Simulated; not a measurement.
# Cr2Fe2O6, PBE: a self-consistent calculation at fixed positions

Program: an electronic-structure code (development build), plane waves with its own PAW datasets. The cell is strained, with displaced atoms. It was generated, and needn't be a real material.

## Input

Lengths are in Å, energies in eV and positions fractional. Keys for the starting density, mixing and convergence are left out.

```yaml
crystal:
  lattice:
    - [2.445199, 4.542452, 0.011489]
    - [-2.492927, 4.570008, 0.07398]
    - [-2.534302, 1.577752, 4.826067]
  atoms:
    - { symbol: Cr, position: [0.350318, 0.283715, 0.063415] }
    - { symbol: Cr, position: [0.640824, 0.715111, 0.941103] }
    - { symbol: Fe, position: [0.145484, 0.705127, 0.437084] }
    - { symbol: Fe, position: [0.848771, 0.290874, 0.561696] }
    - { symbol: O, position: [0.555698, 0.17965, 0.756346] }
    - { symbol: O, position: [0.267286, 0.787632, 0.764489] }
    - { symbol: O, position: [0.935648, 0.510062, 0.759469] }
    - { symbol: O, position: [0.45478, 0.808626, 0.251019] }
    - { symbol: O, position: [0.732828, 0.204061, 0.238164] }
    - { symbol: O, position: [0.066864, 0.487102, 0.243981] }
kpoints:
  mp_grid: { grid: [5, 5, 4], shift: [0.5, 0.0, 0.5] }
magnetization:
  spin_polarized: false
scf:
  occupations: { method: fermi_dirac }
  lower_state_search: "off"
hamiltonian:
  pseudopotentials: { kind: paw }
  xc: pbe
basis:
  ecutwfc: 420
```

## Result

- Free energy: -19117.8608 eV per cell, -1911.7861 eV per atom (its zero depends on the PAW datasets)
- Energy extrapolated to zero smearing: -19117.5814 eV per cell
- Valence electrons: 96
- k-points at the start of the run: 50
- Spin: not polarised

Electrons near each atom are the smooth valence density's integral over a sphere (radii in Å: Cr 1.40, Fe 1.40, O 0.95). The spheres may overlap, only waves up to 11 Å⁻¹ are summed, and the values aren't ionic charges.

| Atom | Electrons |
|---|---|
| Cr 1 | 13.94 |
| Cr 2 | 13.91 |
| Fe 3 | 15.62 |
| Fe 4 | 15.64 |
| O 5 | 5.64 |
| O 6 | 5.61 |
| O 7 | 5.60 |
| O 8 | 5.65 |
| O 9 | 5.61 |
| O 10 | 5.62 |

Long-wave Fourier components of the smooth valence density, as its integral over the cell times exp(-iG·r), in electrons:

| h k l | d, Å | Re | Im |
|---|---|---|---|
| 0 0 1 | 4.779 | -2.29 | -0.41 |
| 1 1 0 | 4.318 | 1.02 | 0.29 |
| 0 1 1 | 4.207 | 2.28 | 0.35 |
| 1 0 0 | 4.123 | 0.77 | 0.16 |
| 1 1 1 | 3.878 | -16.0 | -0.12 |
| 1 0 -1 | 3.722 | -14.3 | -0.42 |
| 0 1 0 | 3.675 | -14.4 | 0.02 |
| 0 1 2 | 2.811 | -31.9 | -0.13 |
| 1 1 -1 | 2.792 | -31.6 | -1.11 |
| 1 0 1 | 2.742 | -31.0 | -0.48 |
| 1 2 1 | 2.599 | 26.0 | 1.00 |
| 2 1 0 | 2.575 | 26.0 | 2.00 |
| 1 -1 -1 | 2.468 | 24.6 | 0.98 |
| 1 1 2 | 2.447 | 0.00 | -0.32 |

This state isn't known to be the ground state.
